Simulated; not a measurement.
# SnH2As2S6, PBE: a self-consistent calculation at fixed positions

Program: an electronic-structure code (development build), plane waves with its own PAW datasets. The cell is a known structure type with other elements put in, then strained and with its atoms displaced. It was generated, and needn't be a real material.

## Input

Lengths are in Å, energies in eV and positions fractional. Keys for the starting density, mixing and convergence are left out.

```yaml
crystal:
  lattice:
    - [6.281927, 0.045581, -0.139875]
    - [-3.101489, 5.410433, 0.013728]
    - [-0.150009, -0.069608, 6.714143]
  atoms:
    - { symbol: Sn, position: [0.013087, 0.011301, 0.99886] }
    - { symbol: H, position: [0.415075, 0.685628, 0.359914] }
    - { symbol: H, position: [0.658082, 0.323072, 0.6388] }
    - { symbol: As, position: [0.343739, 0.645081, 0.930109] }
    - { symbol: As, position: [0.622326, 0.290419, 0.088819] }
    - { symbol: S, position: [0.208923, 0.330347, 0.781099] }
    - { symbol: S, position: [0.709178, 0.919114, 0.758034] }
    - { symbol: S, position: [0.110229, 0.721663, 0.752444] }
    - { symbol: S, position: [0.813012, 0.683406, 0.226262] }
    - { symbol: S, position: [0.345845, 0.12036, 0.217611] }
    - { symbol: S, position: [0.875655, 0.184634, 0.235224] }
kpoints:
  mp_grid: { grid: [4, 4, 3], shift: [0.5, 0.0, 0.5] }
magnetization:
  spin_polarized: false
scf:
  occupations: { method: fermi_dirac }
  lower_state_search: "off"
hamiltonian:
  pseudopotentials: { kind: paw }
  xc: pbe
basis:
  ecutwfc: 420
```

## Result

- Free energy: -21170.3720 eV per cell, -1924.5793 eV per atom (its zero depends on the PAW datasets)
- Energy extrapolated to zero smearing: -21170.2717 eV per cell
- Valence electrons: 82
- k-points at the start of the run: 24
- Spin: not polarised

Electrons near each atom are the smooth valence density's integral over a sphere (radii in Å: Sn 1.40, H 0.66, As 1.40, S 1.32). The spheres may overlap, only waves up to 11 Å⁻¹ are summed, and the values aren't ionic charges.

| Atom | Electrons |
|---|---|
| Sn 1 | 12.83 |
| H 2 | 0.41 |
| H 3 | 0.40 |
| As 4 | 14.64 |
| As 5 | 14.95 |
| S 6 | 5.72 |
| S 7 | 5.31 |
| S 8 | 5.36 |
| S 9 | 5.30 |
| S 10 | 6.16 |
| S 11 | 5.43 |

Long-wave Fourier components of the smooth valence density, as its integral over the cell times exp(-iG·r), in electrons:

| h k l | d, Å | Re | Im |
|---|---|---|---|
| 0 0 1 | 6.708 | 38.3 | -1.24 |
| 1 0 0 | 5.468 | -0.22 | -1.59 |
| 0 1 0 | 5.432 | 3.82 | -3.50 |
| 1 -1 0 | 5.403 | 3.52 | 2.10 |
| 1 0 -1 | 4.343 | -15.7 | -6.31 |
| 1 -1 -1 | 4.267 | 19.2 | 0.79 |
| 0 1 -1 | 4.264 | 15.9 | 0.47 |
| 0 1 1 | 4.180 | -12.2 | -6.22 |
| 1 -1 1 | 4.151 | -12.8 | 1.30 |
| 1 0 1 | 4.140 | 11.0 | -0.45 |
| 0 0 2 | 3.354 | 2.36 | -2.36 |
| 1 1 0 | 3.156 | 22.0 | 8.03 |
| 2 -1 0 | 3.138 | 23.2 | 0.93 |
| 1 -2 0 | 3.118 | 23.7 | -3.01 |

This state isn't known to be the ground state.
